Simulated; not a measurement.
# ScAu2InCs2I2, r2SCAN: a self-consistent calculation at fixed positions

Program: an electronic-structure code (development build), plane waves with its own PAW datasets. The cell is a stack of two films. It was generated, and needn't be a real material.

## Input

Lengths are in Å, energies in eV and positions fractional. Keys for the starting density, mixing and convergence are left out.

```yaml
crystal:
  lattice:
    - [5.02801, -0.140827, 0.045455]
    - [2.635965, -4.235942, 0.111808]
    - [0.125259, -0.283455, 13.642808]
  atoms:
    - { symbol: Sc, position: [0.930534, 0.188555, 0.141242] }
    - { symbol: Au, position: [0.589754, 0.83755, 0.097897] }
    - { symbol: Au, position: [0.229967, 0.484188, 0.21353] }
    - { symbol: In, position: [0.274488, 0.506002, 0.040911] }
    - { symbol: Cs, position: [0.449697, 0.511266, 0.542865] }
    - { symbol: Cs, position: [0.690947, 0.876864, 0.879073] }
    - { symbol: I, position: [0.728983, 0.87875, 0.364198] }
    - { symbol: I, position: [0.041181, 0.260423, 0.700558] }
kpoints:
  mp_grid: { grid: [4, 4, 2], shift: [0.5, 0.0, 0.5] }
magnetization:
  spin_polarized: false
scf:
  occupations: { method: cold, width: 0.1205 }
  lower_state_search: "off"
hamiltonian:
  pseudopotentials: { kind: paw }
  xc: r2scan
basis:
  ecutwfc: 500
```

## Result

- Free energy: -60512.5933 eV per cell, -7564.0742 eV per atom (its zero depends on the PAW datasets)
- Energy extrapolated to zero smearing: -60512.5933 eV per cell
- Valence electrons: 114
- k-points at the start of the run: 16
- Spin: not polarised

Electrons near each atom are the smooth valence density's integral over a sphere (radii in Å: Sc 1.40, Au 1.40, In 1.40, Cs 1.40, I 1.40). The spheres may overlap, only waves up to 11 Å⁻¹ are summed, and the values aren't ionic charges.

| Atom | Electrons |
|---|---|
| Sc 1 | 9.36 |
| Au 2 | 17.93 |
| Au 3 | 17.98 |
| In 4 | 11.76 |
| Cs 5 | 6.71 |
| Cs 6 | 6.74 |
| I 7 | 15.09 |
| I 8 | 15.18 |

Long-wave Fourier components of the smooth valence density, as its integral over the cell times exp(-iG·r), in electrons:

| h k l | d, Å | Re | Im |
|---|---|---|---|
| 0 0 1 | 13.632 | 20.3 | -28.8 |
| 0 0 2 | 6.816 | -9.61 | -29.2 |
| 0 0 3 | 4.544 | 0.88 | -21.3 |
| 1 1 0 | 4.410 | -23.3 | 11.4 |
| 1 1 1 | 4.242 | 18.2 | 10.2 |
| 1 0 0 | 4.194 | -0.81 | -0.46 |
| 0 1 0 | 4.158 | -6.57 | 4.06 |
| 1 1 -1 | 4.152 | -30.4 | -5.17 |
| 0 1 1 | 4.024 | 13.3 | 9.06 |
| 1 0 -1 | 4.017 | -6.58 | -17.2 |
| 1 0 1 | 4.001 | -5.69 | 4.26 |
| 0 1 -1 | 3.932 | -19.4 | 2.52 |
| 1 1 2 | 3.766 | -8.86 | -2.30 |
| 1 1 -2 | 3.643 | 22.0 | 9.61 |

This state isn't known to be the ground state.
